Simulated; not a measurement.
# CsSn3O10Ca2, PBE: a self-consistent calculation at fixed positions

Program: an electronic-structure code (development build), plane waves with its own PAW datasets. The cell is a known structure type with other elements put in, then strained and with its atoms displaced. It was generated, and needn't be a real material.

## Input

Lengths are in Å, energies in eV and positions fractional. Keys for the starting density, mixing and convergence are left out.

```yaml
crystal:
  lattice:
    - [4.046547, 0.025528, 0.132843]
    - [0.025528, 3.858005, -0.02578]
    - [0.524161, -0.101723, 16.437771]
  atoms:
    - { symbol: Cs, position: [0.516511, 0.516451, 0.493835] }
    - { symbol: Sn, position: [0.019875, 0.953002, 0.999485] }
    - { symbol: Sn, position: [0.976341, 0.004387, 0.276017] }
    - { symbol: Sn, position: [0.987445, 0.977479, 0.716208] }
    - { symbol: O, position: [0.014708, 0.47647, 0.257993] }
    - { symbol: O, position: [0.525098, 0.015669, 0.240712] }
    - { symbol: O, position: [0.001365, 0.454704, 0.750277] }
    - { symbol: O, position: [0.499427, 0.018832, 0.750518] }
    - { symbol: O, position: [0.011112, 0.982487, 0.120886] }
    - { symbol: O, position: [0.030133, 0.025009, 0.875096] }
    - { symbol: O, position: [0.963859, 0.995875, 0.390654] }
    - { symbol: O, position: [0.962732, 0.015965, 0.616486] }
    - { symbol: Ca, position: [0.483533, 0.517151, 0.147336] }
    - { symbol: Ca, position: [0.482708, 0.455588, 0.852946] }
    - { symbol: O, position: [0.983094, 0.529818, 0.001189] }
    - { symbol: O, position: [0.485537, 0.993205, 0.005278] }
kpoints:
  mp_grid: { grid: [5, 5, 2], shift: [0.0, 0.5, 0.0] }
magnetization:
  spin_polarized: false
scf:
  occupations: { method: fermi_dirac }
  lower_state_search: "off"
hamiltonian:
  pseudopotentials: { kind: paw }
  xc: pbe
basis:
  ecutwfc: 420
```

## Result

- Free energy: -33046.0272 eV per cell, -2065.3767 eV per atom (its zero depends on the PAW datasets)
- Energy extrapolated to zero smearing: -33045.7583 eV per cell
- Valence electrons: 131
- k-points at the start of the run: 26
- Spin: not polarised

Electrons near each atom are the smooth valence density's integral over a sphere (radii in Å: Cs 1.40, Sn 1.40, O 0.95, Ca 1.40). The spheres may overlap, only waves up to 11 Å⁻¹ are summed, and the values aren't ionic charges.

| Atom | Electrons |
|---|---|
| Cs 1 | 6.68 |
| Sn 2 | 13.80 |
| Sn 3 | 13.09 |
| Sn 4 | 13.53 |
| O 5 | 5.77 |
| O 6 | 5.68 |
| O 7 | 5.70 |
| O 8 | 5.64 |
| O 9 | 5.59 |
| O 10 | 5.56 |
| O 11 | 5.57 |
| O 12 | 5.80 |
| Ca 13 | 8.33 |
| Ca 14 | 8.35 |
| O 15 | 5.93 |
| O 16 | 5.68 |

Long-wave Fourier components of the smooth valence density, as its integral over the cell times exp(-iG·r), in electrons:

| h k l | d, Å | Re | Im |
|---|---|---|---|
| 0 0 1 | 16.411 | 23.1 | -0.34 |
| 0 0 2 | 8.205 | -17.8 | -1.07 |
| 0 0 3 | 5.470 | 11.8 | -1.17 |
| 0 0 4 | 4.103 | 28.1 | 1.88 |
| 1 0 0 | 4.040 | 31.5 | 1.43 |
| 1 0 1 | 3.983 | 3.10 | -5.05 |
| 1 0 -1 | 3.865 | 0.07 | -6.03 |
| 0 1 0 | 3.857 | 31.4 | 0.43 |
| 0 1 -1 | 3.767 | -0.48 | 2.20 |
| 0 1 1 | 3.744 | 4.81 | 3.14 |
| 1 0 2 | 3.721 | -6.14 | -2.14 |
| 1 0 -2 | 3.535 | -7.07 | -2.20 |
| 0 1 -2 | 3.509 | -10.5 | 8.95 |
| 0 1 2 | 3.473 | -3.15 | 4.43 |

This state isn't known to be the ground state.
